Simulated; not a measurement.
# Mo2Ta2N2, PBE: a self-consistent calculation at fixed positions

Program: an electronic-structure code (development build), plane waves with its own PAW datasets. The cell is strained, with displaced atoms. It was generated, and needn't be a real material.

## Input

Lengths are in Å, energies in eV and positions fractional. Keys for the starting density, mixing and convergence are left out.

```yaml
crystal:
  lattice:
    - [3.089351, 0.010855, -0.132649]
    - [0.010855, 3.034208, 0.024761]
    - [-0.335819, 0.062686, 7.953583]
  atoms:
    - { symbol: Mo, position: [0.008959, 0.512099, 0.895151] }
    - { symbol: Mo, position: [0.511834, 0.007569, 0.109868] }
    - { symbol: Ta, position: [0.018922, 0.48337, 0.325989] }
    - { symbol: Ta, position: [0.518853, 0.009234, 0.672553] }
    - { symbol: "N", position: [0.997523, 0.484128, 0.620131] }
    - { symbol: "N", position: [0.492961, 0.975315, 0.383517] }
kpoints:
  mp_grid: { grid: [6, 6, 3], shift: [0.0, 0.5, 0.0] }
magnetization:
  spin_polarized: false
scf:
  occupations: { method: fermi_dirac }
  lower_state_search: "off"
hamiltonian:
  pseudopotentials: { kind: paw }
  xc: pbe
basis:
  ecutwfc: 420
```

## Result

- Free energy: -30548.3857 eV per cell, -5091.3976 eV per atom (its zero depends on the PAW datasets)
- Energy extrapolated to zero smearing: -30548.3488 eV per cell
- Valence electrons: 64
- k-points at the start of the run: 54
- Spin: not polarised

Electrons near each atom are the smooth valence density's integral over a sphere (radii in Å: Mo 1.40, Ta 1.40, N 1.02). The spheres may overlap, only waves up to 11 Å⁻¹ are summed, and the values aren't ionic charges.

| Atom | Electrons |
|---|---|
| Mo 1 | 12.97 |
| Mo 2 | 13.01 |
| Ta 3 | 11.58 |
| Ta 4 | 11.57 |
| N 5 | 5.07 |
| N 6 | 5.07 |

Long-wave Fourier components of the smooth valence density, as its integral over the cell times exp(-iG·r), in electrons:

| h k l | d, Å | Re | Im |
|---|---|---|---|
| 0 0 1 | 7.931 | 2.27 | -0.29 |
| 0 0 2 | 3.966 | -4.81 | -0.25 |
| 1 0 0 | 3.081 | 0.01 | 0.09 |
| 0 1 0 | 3.034 | 0.02 | -0.68 |
| 1 0 -1 | 2.958 | 1.16 | -2.43 |
| 0 1 1 | 2.849 | -0.48 | -2.02 |
| 0 1 -1 | 2.818 | 0.03 | 2.98 |
| 1 0 1 | 2.793 | -0.60 | 2.73 |
| 0 0 3 | 2.644 | 8.66 | 0.31 |
| 1 0 -2 | 2.540 | -1.86 | -15.1 |
| 0 1 2 | 2.429 | -1.44 | -13.5 |
| 0 1 -2 | 2.391 | 1.07 | 14.2 |
| 1 0 2 | 2.338 | 1.94 | 13.1 |
| 1 1 0 | 2.171 | -22.6 | 1.28 |

This state isn't known to be the ground state.
